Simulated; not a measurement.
# O6Ti2Hg2, r2SCAN: a self-consistent calculation at fixed positions

Program: an electronic-structure code (development build), plane waves with its own PAW datasets. The cell is a slab in vacuum. It was generated, and needn't be a real material.

## Input

Lengths are in Å, energies in eV and positions fractional. Keys for the starting density, mixing and convergence are left out.

```yaml
crystal:
  lattice:
    - [5.466537, 0.0, 0.0]
    - [-0.236038, 5.757125, 0.0]
    - [0.0, 0.0, 19.53312876]
  atoms:
    - { symbol: O, position: [0.444054, 0.936352, 0.47485146] }
    - { symbol: O, position: [0.950526, 0.846043, 0.43639219] }
    - { symbol: O, position: [0.047012, 0.109655, 0.54993459] }
    - { symbol: O, position: [0.364044, 0.425711, 0.47378922] }
    - { symbol: O, position: [0.841862, 0.357853, 0.43515814] }
    - { symbol: O, position: [0.699508, 0.581431, 0.54607688] }
    - { symbol: Ti, position: [0.154332, 0.110235, 0.44370768] }
    - { symbol: Ti, position: [0.687108, 0.673086, 0.46052232] }
    - { symbol: Hg, position: [0.629398, 0.12572, 0.554627] }
    - { symbol: Hg, position: [0.149431, 0.605062, 0.56484186] }
kpoints:
  mp_grid: { grid: [4, 3, 1], shift: [0.5, 0.5, 0.0] }
magnetization:
  spin_polarized: false
scf:
  occupations: { method: cold, width: 0.1259 }
  lower_state_search: "off"
hamiltonian:
  pseudopotentials: { kind: paw }
  xc: r2scan
efield:
  axis: 3
  dipole_correction: true
  amplitude: -0.113
basis:
  ecutwfc: 500
```

## Result

- Free energy: -36073.1242 eV per cell, -3607.3124 eV per atom (its zero depends on the PAW datasets)
- Energy extrapolated to zero smearing: -36073.1242 eV per cell
- Valence electrons: 100
- k-points at the start of the run: 6
- Spin: not polarised

Electrons near each atom are the smooth valence density's integral over a sphere (radii in Å: O 0.95, Ti 1.40, Hg 1.40). The spheres may overlap, only waves up to 11 Å⁻¹ are summed, and the values aren't ionic charges.

| Atom | Electrons |
|---|---|
| O 1 | 5.68 |
| O 2 | 5.78 |
| O 3 | 5.44 |
| O 4 | 5.52 |
| O 5 | 5.50 |
| O 6 | 5.62 |
| Ti 7 | 11.01 |
| Ti 8 | 11.91 |
| Hg 9 | 18.38 |
| Hg 10 | 18.28 |

Long-wave Fourier components of the smooth valence density, as its integral over the cell times exp(-iG·r), in electrons:

| h k l | d, Å | Re | Im |
|---|---|---|---|
| 0 0 1 | 19.533 | -93.4 | 4.44 |
| 0 0 2 | 9.767 | 75.2 | -7.68 |
| 0 0 3 | 6.511 | -49.4 | 8.91 |
| 0 1 0 | 5.757 | 0.62 | -0.16 |
| 0 1 1 | 5.522 | -0.57 | -2.43 |
| 0 1 -1 | 5.522 | -0.93 | 2.69 |
| 1 0 0 | 5.462 | 3.39 | 3.72 |
| 1 0 1 | 5.260 | -0.87 | -5.32 |
| 1 0 -1 | 5.260 | -3.55 | -2.02 |
| 0 1 2 | 4.960 | 0.42 | 4.40 |
| 0 1 -2 | 4.960 | 1.72 | -4.45 |
| 0 0 4 | 4.883 | 21.1 | -7.92 |
| 1 0 2 | 4.767 | -3.01 | 6.33 |
| 1 0 -2 | 4.767 | 1.09 | 0.64 |

This state isn't known to be the ground state.
